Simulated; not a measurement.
# Cd2H4Cl4, PBE: a self-consistent calculation at fixed positions

Program: an electronic-structure code (development build), plane waves with its own PAW datasets. The cell is disordered. It was generated, and needn't be a real material.

## Input

Lengths are in Å, energies in eV and positions fractional. Keys for the starting density, mixing and convergence are left out.

```yaml
crystal:
  lattice:
    - [5.797425, 0.002371, 0.614375]
    - [-0.208352, 6.662439, 1.227479]
    - [0.83594, -0.073438, 5.047206]
  atoms:
    - { symbol: Cd, position: [0.520792, 0.661407, 0.383439] }
    - { symbol: Cd, position: [0.981555, 0.373617, 0.539398] }
    - { symbol: H, position: [0.374081, 0.40424, 0.121641] }
    - { symbol: H, position: [0.525102, 0.27145, 0.662052] }
    - { symbol: H, position: [0.310059, 0.923995, 0.726563] }
    - { symbol: Cl, position: [0.142633, 0.972099, 0.253519] }
    - { symbol: Cl, position: [0.664166, 0.184194, 0.155268] }
    - { symbol: Cl, position: [0.700068, 0.947511, 0.733393] }
    - { symbol: H, position: [0.03994, 0.024521, 0.84741] }
    - { symbol: Cl, position: [0.028327, 0.672097, 0.94832] }
kpoints:
  mp_grid: { grid: [3, 3, 4], shift: [0.5, 0.5, 0.5] }
magnetization:
  spin_polarized: false
scf:
  occupations: { method: fermi_dirac }
  lower_state_search: "off"
hamiltonian:
  pseudopotentials: { kind: paw }
  xc: pbe
basis:
  ecutwfc: 420
```

## Result

- Free energy: -20883.6250 eV per cell, -2088.3625 eV per atom (its zero depends on the PAW datasets)
- Energy extrapolated to zero smearing: -20883.5245 eV per cell
- Valence electrons: 72
- k-points at the start of the run: 18
- Spin: not polarised

Electrons near each atom are the smooth valence density's integral over a sphere (radii in Å: Cd 1.40, H 0.66, Cl 1.28). The spheres may overlap, only waves up to 11 Å⁻¹ are summed, and the values aren't ionic charges.

| Atom | Electrons |
|---|---|
| Cd 1 | 18.36 |
| Cd 2 | 18.35 |
| H 3 | 0.43 |
| H 4 | 0.43 |
| H 5 | 0.40 |
| Cl 6 | 6.04 |
| Cl 7 | 6.04 |
| Cl 8 | 6.03 |
| H 9 | 0.41 |
| Cl 10 | 6.06 |

Long-wave Fourier components of the smooth valence density, as its integral over the cell times exp(-iG·r), in electrons:

| h k l | d, Å | Re | Im |
|---|---|---|---|
| 0 1 0 | 6.680 | -10.1 | 4.12 |
| 1 0 0 | 5.610 | 3.60 | 7.72 |
| 0 0 1 | 4.861 | -20.7 | -8.46 |
| 1 -1 0 | 4.420 | -7.15 | 17.4 |
| 1 0 1 | 4.297 | -3.41 | 10.9 |
| 0 1 1 | 4.290 | 21.4 | 4.15 |
| 1 1 0 | 4.182 | 0.03 | -17.1 |
| 1 1 1 | 3.801 | -5.45 | 13.2 |
| 0 1 -1 | 3.649 | 8.54 | 0.37 |
| 1 -1 1 | 3.451 | -0.64 | -29.1 |
| 0 2 0 | 3.340 | -3.97 | 0.13 |
| 1 0 -1 | 3.261 | 2.49 | -14.5 |
| 1 -1 -1 | 3.115 | 0.65 | -10.9 |
| 0 2 1 | 2.999 | -11.7 | -3.59 |

This state isn't known to be the ground state.
